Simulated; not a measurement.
# SiP, HSE06: a self-consistent calculation at fixed positions

Program: an electronic-structure code (development build), plane waves with its own PAW datasets. The system is an isolated atom, molecule or cluster in a periodic box.

## Input

Lengths are in Å, energies in eV and positions fractional. Keys for the starting density, mixing and convergence are left out.

```yaml
crystal:
  lattice:
    - [8.606759, 0.0, 0.0]
    - [0.0, 9.67282, 0.0]
    - [0.0, 0.0, 10.812908]
  atoms:
    - { symbol: Si, position: [0.506452992, 0.536781674, 0.400010925], spin: 1.0 }
    - { symbol: P, position: [0.493547008, 0.463218326, 0.599989075] }
kpoints:
  mp_grid: { grid: [1, 1, 1], shift: [0, 0, 0] }
magnetization:
  spin_polarized: true
scf:
  occupations: { method: gaussian, width: 0.0597 }
  lower_state_search: full
hamiltonian:
  pseudopotentials: { kind: paw }
  xc: hse06
basis:
  ecutwfc: 420
```

## Result

- Free energy: -1387.8391 eV per cell, -693.9196 eV per atom (its zero depends on the PAW datasets)
- Valence electrons: 9
- k-points at the start of the run: 1
- Spin: collinear
- Total spin moment of the cell: about -1.0 μB

Electrons near each atom are the smooth valence density's integral over a sphere (radii in Å: Si 1.40, P 1.39). The spheres may overlap, only waves up to 11 Å⁻¹ are summed, and the values aren't ionic charges. The spin moments are the program's own, from other spheres that don't overlap.

| Atom | Electrons | Spin moment, μB |
|---|---|---|
| Si 1 | 2.80 | -0.01 |
| P 2 | 4.07 | -0.36 |

Long-wave Fourier components of the smooth valence density, as its integral over the cell times exp(-iG·r), in electrons:

| h k l | d, Å | Re | Im |
|---|---|---|---|
| 0 0 1 | 10.813 | -6.60 | 0.74 |
| 0 1 0 | 9.673 | -7.75 | -0.27 |
| 1 0 0 | 8.607 | -7.81 | -0.05 |
| 0 1 1 | 7.209 | 6.68 | -0.44 |
| 0 1 -1 | 7.209 | 4.72 | 0.92 |
| 1 0 1 | 6.734 | 5.94 | -0.63 |
| 1 0 -1 | 6.734 | 5.53 | 0.71 |
| 1 1 0 | 6.430 | 6.80 | 0.29 |
| 1 -1 0 | 6.430 | 6.69 | -0.21 |
| 1 1 1 | 5.527 | -6.06 | 0.36 |
| 1 1 -1 | 5.527 | -3.97 | -0.87 |
| 1 -1 1 | 5.527 | -4.24 | 0.80 |
| 1 -1 -1 | 5.527 | -5.58 | -0.44 |
| 0 0 2 | 5.407 | 1.95 | -1.13 |

This state isn't known to be the ground state.
